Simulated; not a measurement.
# Er2Lu2S6, a composed functional: a self-consistent calculation at fixed positions

Program: an electronic-structure code (development build), plane waves with its own PAW datasets. The cell is a known structure type with other elements put in, at an estimated volume. It was generated, and needn't be a real material.

## Input

Lengths are in Å, energies in eV and positions fractional. Keys for the starting density, mixing and convergence are left out.

```yaml
crystal:
  lattice:
    - [3.747985, 0.0, 0.0]
    - [1.873992, -6.080697, 0.0]
    - [0.0, 0.0, -9.231467]
  atoms:
    - { symbol: Er, position: [0.74823, 0.50354, 0.75] }
    - { symbol: Er, position: [0.25177, 0.49646, 0.25] }
    - { symbol: Lu, position: [0.0, 0.0, 0.0] }
    - { symbol: Lu, position: [0.0, 0.0, 0.5] }
    - { symbol: S, position: [0.35622, 0.28756, 0.93766] }
    - { symbol: S, position: [0.64378, 0.71244, 0.43766] }
    - { symbol: S, position: [0.64378, 0.71244, 0.06234] }
    - { symbol: S, position: [0.35622, 0.28756, 0.56234] }
    - { symbol: S, position: [0.08646, 0.82708, 0.75] }
    - { symbol: S, position: [0.91354, 0.17292, 0.25] }
kpoints:
  mp_grid: { grid: [5, 3, 2], shift: [0.5, 0.5, 0.0] }
magnetization:
  spin_polarized: false
scf:
  occupations: { method: cold, width: 0.0635 }
  lower_state_search: "off"
hamiltonian:
  pseudopotentials: { kind: paw }
  xc:
    exchange: { pbe: { weight: 1.0, kappa: 0.569, mu: 0.1729 } }
    correlation: pbesol
basis:
  ecutwfc: 420
```

## Result

- Free energy: -58798.1842 eV per cell, -5879.8184 eV per atom (its zero depends on the PAW datasets)
- Energy extrapolated to zero smearing: -58798.2110 eV per cell
- Valence electrons: 130
- k-points at the start of the run: 16
- Spin: not polarised

Electrons near each atom are the smooth valence density's integral over a sphere (radii in Å: Er 1.40, Lu 1.40, S 1.32). The spheres may overlap, only waves up to 11 Å⁻¹ are summed, and the values aren't ionic charges.

| Atom | Electrons |
|---|---|
| Er 1 | 19.94 |
| Er 2 | 19.94 |
| Lu 3 | 23.06 |
| Lu 4 | 23.06 |
| S 5 | 5.39 |
| S 6 | 5.39 |
| S 7 | 5.39 |
| S 8 | 5.39 |
| S 9 | 5.48 |
| S 10 | 5.48 |

Long-wave Fourier components of the smooth valence density, as its integral over the cell times exp(-iG·r), in electrons:

| h k l | d, Å | Re | Im |
|---|---|---|---|
| 0 1 0 | 6.081 | 5.90 | 0.00 |
| 0 1 1 | 5.078 | -2.18 | 0.00 |
| 0 1 -1 | 5.078 | 2.18 | 0.00 |
| 0 0 2 | 4.616 | 9.29 | 0.00 |
| 0 1 2 | 3.676 | 64.9 | 0.00 |
| 0 1 -2 | 3.676 | 64.9 | 0.00 |
| 1 0 0 | 3.582 | 34.5 | 0.00 |
| 1 1 0 | 3.582 | 34.5 | 0.00 |
| 1 0 1 | 3.339 | -23.8 | 0.00 |
| 1 0 -1 | 3.339 | 23.8 | 0.00 |
| 1 1 1 | 3.339 | 23.8 | 0.00 |
| 1 1 -1 | 3.339 | -23.8 | 0.00 |
| 0 2 0 | 3.040 | 51.1 | 0.00 |
| 0 2 1 | 2.888 | -4.54 | 0.00 |

This state isn't known to be the ground state.
